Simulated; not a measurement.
# Cr2N2, r2SCAN: a self-consistent calculation at fixed positions

Program: an electronic-structure code (development build), plane waves with its own PAW datasets. The cell matches entry 1008956 of the Crystallography Open Database, at 0.995 times its volume per atom.

## Input

Lengths are in Å, energies in eV and positions fractional. Keys for the starting density, mixing and convergence are left out.

```yaml
crystal:
  lattice:
    - [2.070646, 4.141292, 2.070646]
    - [2.070646, 0.0, 2.070646]
    - [-2.070646, 0.0, 2.070646]
  atoms:
    - { symbol: Cr, position: [0.0, 0.0, 0.0], spin: 3.0 }
    - { symbol: Cr, position: [0.5, 0.0, 0.5], spin: 3.0 }
    - { symbol: "N", position: [0.0, 0.5, 0.5] }
    - { symbol: "N", position: [0.5, 0.5, 0.0] }
kpoints:
  mp_grid: { grid: [4, 7, 6], shift: [0.0, 0.0, 0.0] }
magnetization:
  spin_polarized: true
scf:
  occupations: { method: tetrahedron }
hamiltonian:
  pseudopotentials: { kind: paw }
  xc: r2scan
basis:
  ecutwfc: 500
```

## Result

- Free energy: -7538.3601 eV per cell, -1884.5900 eV per atom (its zero depends on the PAW datasets)
- Valence electrons: 38
- k-points at the start of the run: 86 (the crystal's symmetry wasn't imposed)
- Spin: collinear
- Total spin moment of the cell: about 0.0 μB

Electrons near each atom are the smooth valence density's integral over a sphere (radii in Å: Cr 1.40, N 1.02). The spheres may overlap, only waves up to 11 Å⁻¹ are summed, and the values aren't ionic charges. The spin moments are the program's own, from other spheres that don't overlap.

| Atom | Electrons | Spin moment, μB |
|---|---|---|
| Cr 1 | 14.02 | -2.30 |
| Cr 2 | 14.02 | 2.30 |
| N 3 | 5.10 | -0.04 |
| N 4 | 5.10 | 0.04 |

Long-wave Fourier components of the smooth valence density, as its integral over the cell times exp(-iG·r), in electrons:

| h k l | d, Å | Re | Im |
|---|---|---|---|
| 0 1 0 | 2.391 | 10.3 | 0.00 |
| 1 0 1 | 2.391 | 10.3 | 0.00 |
| 1 0 -1 | 2.391 | 10.3 | 0.00 |
| 2 1 0 | 2.391 | 10.3 | 0.00 |
| 1 1 1 | 2.071 | 18.2 | 0.00 |
| 1 1 -1 | 2.071 | 18.2 | 0.00 |
| 2 0 0 | 2.071 | 18.2 | 0.00 |
| 0 0 2 | 1.464 | 10.5 | 0.00 |
| 1 -1 1 | 1.464 | 10.5 | 0.00 |
| 1 -1 -1 | 1.464 | 10.5 | 0.00 |
| 2 2 0 | 1.464 | 10.5 | 0.00 |
| 3 1 1 | 1.464 | 10.5 | 0.00 |
| 3 1 -1 | 1.464 | 10.5 | 0.00 |
| 0 1 2 | 1.249 | 5.19 | 0.00 |

This state isn't known to be the ground state.
